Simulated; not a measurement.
# SnCl2N2H4, r2SCAN: a self-consistent calculation at fixed positions

Program: an electronic-structure code (development build), plane waves with its own PAW datasets. The cell is a known structure type with other elements put in, then strained and with its atoms displaced. It was generated, and needn't be a real material.

## Input

Lengths are in Å, energies in eV and positions fractional. Keys for the starting density, mixing and convergence are left out.

```yaml
crystal:
  lattice:
    - [-0.030232, 3.79859, 0.030765]
    - [6.171004, -1.949049, -0.079535]
    - [1.630038, -0.058656, -5.413997]
  atoms:
    - { symbol: Sn, position: [0.985353, 0.997646, 0.00275] }
    - { symbol: Cl, position: [0.884332, 0.764665, 0.750686] }
    - { symbol: Cl, position: [0.129806, 0.243808, 0.242908] }
    - { symbol: "N", position: [0.590781, 0.21932, 0.757073] }
    - { symbol: "N", position: [0.371077, 0.763938, 0.232161] }
    - { symbol: H, position: [0.60108, 0.2057, 0.567276] }
    - { symbol: H, position: [0.407821, 0.795108, 0.417189] }
    - { symbol: H, position: [0.696185, 0.398234, 0.764889] }
    - { symbol: H, position: [0.307254, 0.593993, 0.218528] }
kpoints:
  mp_grid: { grid: [5, 3, 4], shift: [0.5, 0.5, 0.5] }
magnetization:
  spin_polarized: false
scf:
  occupations: { method: fermi_dirac, width: 0.0232 }
  lower_state_search: "off"
hamiltonian:
  pseudopotentials: { kind: paw }
  xc: r2scan
basis:
  ecutwfc: 500
```

## Result

- Free energy: -9042.4050 eV per cell, -1004.7117 eV per atom (its zero depends on the PAW datasets)
- Energy extrapolated to zero smearing: -9042.4050 eV per cell
- Valence electrons: 42
- k-points at the start of the run: 30
- Spin: not polarised

Electrons near each atom are the smooth valence density's integral over a sphere (radii in Å: Sn 1.40, Cl 1.28, N 1.02, H 0.66). The spheres may overlap, only waves up to 11 Å⁻¹ are summed, and the values aren't ionic charges.

| Atom | Electrons |
|---|---|
| Sn 1 | 12.08 |
| Cl 2 | 6.29 |
| Cl 3 | 6.28 |
| N 4 | 5.00 |
| N 5 | 5.02 |
| H 6 | 0.81 |
| H 7 | 0.78 |
| H 8 | 0.79 |
| H 9 | 0.85 |

Long-wave Fourier components of the smooth valence density, as its integral over the cell times exp(-iG·r), in electrons:

| h k l | d, Å | Re | Im |
|---|---|---|---|
| 0 1 0 | 5.876 | 12.8 | 0.19 |
| 0 0 1 | 5.396 | 11.1 | -0.18 |
| 0 1 1 | 4.740 | 9.71 | 0.88 |
| 1 -1 0 | 3.625 | 8.61 | 0.24 |
| 1 0 0 | 3.603 | 7.95 | -0.11 |
| 0 1 -1 | 3.490 | 8.18 | -0.18 |
| 1 -1 -1 | 3.171 | -2.47 | 0.86 |
| 1 0 1 | 3.107 | -2.17 | -0.05 |
| 0 2 1 | 2.980 | 8.33 | 0.31 |
| 0 2 0 | 2.938 | -5.95 | -0.07 |
| 1 0 -1 | 2.897 | 18.2 | 0.77 |
| 1 -1 1 | 2.870 | 18.2 | 0.94 |
| 0 1 2 | 2.787 | 7.12 | -0.10 |
| 1 -2 0 | 2.741 | 8.46 | 0.44 |

This state isn't known to be the ground state.
